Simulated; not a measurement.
# Hg2Cr4O8, PBE: a self-consistent calculation at fixed positions

Program: an electronic-structure code (development build), plane waves with its own PAW datasets. The cell is strained, with displaced atoms. It was generated, and needn't be a real material.

## Input

Lengths are in Å, energies in eV and positions fractional. Keys for the starting density, mixing and convergence are left out.

```yaml
crystal:
  lattice:
    - [0.186699, 4.218965, 4.237733]
    - [4.340643, 0.056161, 4.368271]
    - [4.479301, 4.488162, -0.082498]
  atoms:
    - { symbol: Hg, position: [0.379858, 0.356467, 0.371561] }
    - { symbol: Hg, position: [0.613111, 0.607058, 0.631313] }
    - { symbol: Cr, position: [0.980214, 0.026204, 0.010648] }
    - { symbol: Cr, position: [0.506751, 0.013803, 0.004296] }
    - { symbol: Cr, position: [0.995605, 0.022241, 0.501574] }
    - { symbol: Cr, position: [0.987628, 0.517638, 0.993318] }
    - { symbol: O, position: [0.263145, 0.187778, 0.252648] }
    - { symbol: O, position: [0.169454, 0.783103, 0.761531] }
    - { symbol: O, position: [0.187079, 0.257237, 0.809917] }
    - { symbol: O, position: [0.774705, 0.175513, 0.789472] }
    - { symbol: O, position: [0.798919, 0.220311, 0.19438] }
    - { symbol: O, position: [0.791882, 0.752841, 0.799276] }
    - { symbol: O, position: [0.244432, 0.825959, 0.161908] }
    - { symbol: O, position: [0.762246, 0.802351, 0.21742] }
kpoints:
  mp_grid: { grid: [4, 4, 4], shift: [0.0, 0.0, 0.0] }
magnetization:
  spin_polarized: false
scf:
  occupations: { method: fermi_dirac }
  lower_state_search: "off"
hamiltonian:
  pseudopotentials: { kind: paw }
  xc: pbe
basis:
  ecutwfc: 420
```

## Result

- Free energy: -45670.0554 eV per cell, -3262.1468 eV per atom (its zero depends on the PAW datasets)
- Energy extrapolated to zero smearing: -45669.7350 eV per cell
- Valence electrons: 144
- k-points at the start of the run: 36
- Spin: not polarised

Electrons near each atom are the smooth valence density's integral over a sphere (radii in Å: Hg 1.40, Cr 1.40, O 0.95). The spheres may overlap, only waves up to 11 Å⁻¹ are summed, and the values aren't ionic charges.

| Atom | Electrons |
|---|---|
| Hg 1 | 18.78 |
| Hg 2 | 18.66 |
| Cr 3 | 15.55 |
| Cr 4 | 14.31 |
| Cr 5 | 13.83 |
| Cr 6 | 14.36 |
| O 7 | 5.76 |
| O 8 | 5.72 |
| O 9 | 5.69 |
| O 10 | 5.78 |
| O 11 | 5.87 |
| O 12 | 5.76 |
| O 13 | 5.69 |
| O 14 | 5.68 |

Long-wave Fourier components of the smooth valence density, as its integral over the cell times exp(-iG·r), in electrons:

| h k l | d, Å | Re | Im |
|---|---|---|---|
| 0 0 1 | 5.185 | 11.9 | 0.17 |
| 1 1 1 | 5.056 | -3.98 | 5.42 |
| 0 1 0 | 4.967 | 10.7 | -5.76 |
| 1 0 0 | 4.771 | 7.51 | 3.15 |
| 1 1 0 | 4.340 | 1.68 | 0.71 |
| 1 0 1 | 4.312 | 2.22 | 8.23 |
| 0 1 1 | 4.307 | -0.21 | -4.20 |
| 1 1 2 | 3.170 | -26.4 | -14.2 |
| 0 1 -1 | 3.138 | 29.3 | 8.02 |
| 1 2 1 | 3.079 | -26.3 | -3.13 |
| 1 0 -1 | 3.036 | 27.4 | -0.81 |
| 2 1 1 | 2.986 | -27.0 | -5.71 |
| 1 -1 0 | 2.938 | 25.9 | -0.72 |
| 1 0 2 | 2.692 | 27.3 | 2.21 |

This state isn't known to be the ground state.
